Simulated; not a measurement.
# BH3, PBE: a self-consistent calculation at fixed positions

Program: an electronic-structure code (development build), plane waves with its own PAW datasets. The system is an isolated atom, molecule or cluster in a periodic box.

## Input

Lengths are in Å, energies in eV and positions fractional. Keys for the starting density, mixing and convergence are left out.

```yaml
crystal:
  lattice:
    - [10.877936, 0.0, 0.0]
    - [0.0, 10.646855, 0.0]
    - [0.0, 0.0, 9.177342]
  atoms:
    - { symbol: B, position: [0.50995317, 0.487021647, 0.505032933] }
    - { symbol: H, position: [0.530425411, 0.585642834, 0.512076672] }
    - { symbol: H, position: [0.405554922, 0.450202979, 0.519294311] }
    - { symbol: H, position: [0.594445078, 0.414357166, 0.480705689] }
kpoints:
  mp_grid: { grid: [1, 1, 1], shift: [0.0, 0.0, 0.0] }
magnetization:
  spin_polarized: false
scf:
  occupations: { method: gaussian, width: 0.0691 }
  lower_state_search: "off"
hamiltonian:
  pseudopotentials: { kind: paw }
  xc: pbe
basis:
  ecutwfc: 420
```

## Result

- Free energy: -202.3196 eV per cell, -50.5799 eV per atom (its zero depends on the PAW datasets)
- Energy extrapolated to zero smearing: -202.3196 eV per cell
- Valence electrons: 6
- k-points at the start of the run: 1
- Spin: not polarised

Electrons near each atom are the smooth valence density's integral over a sphere (radii in Å: B 1.15, H 0.66). The spheres may overlap, only waves up to 11 Å⁻¹ are summed, and the values aren't ionic charges.

| Atom | Electrons |
|---|---|
| B 1 | 3.22 |
| H 2 | 0.90 |
| H 3 | 0.78 |
| H 4 | 0.77 |

Long-wave Fourier components of the smooth valence density, as its integral over the cell times exp(-iG·r), in electrons:

| h k l | d, Å | Re | Im |
|---|---|---|---|
| 1 0 0 | 10.878 | -5.34 | 0.36 |
| 0 1 0 | 10.647 | -5.35 | -0.54 |
| 0 0 1 | 9.177 | -5.65 | 0.16 |
| 1 1 0 | 7.609 | 4.80 | 0.12 |
| 1 -1 0 | 7.609 | 4.74 | -0.66 |
| 1 0 1 | 7.014 | 5.16 | -0.49 |
| 1 0 -1 | 7.014 | 4.91 | -0.19 |
| 0 1 1 | 6.951 | 4.98 | 0.35 |
| 0 1 -1 | 6.951 | 5.11 | 0.65 |
| 1 1 1 | 5.857 | -4.58 | -0.02 |
| 1 1 -1 | 5.857 | -4.47 | -0.19 |
| 1 -1 1 | 5.857 | -4.65 | 0.81 |
| 1 -1 -1 | 5.857 | -4.30 | 0.41 |
| 2 0 0 | 5.439 | 3.72 | -0.61 |

This state isn't known to be the ground state.
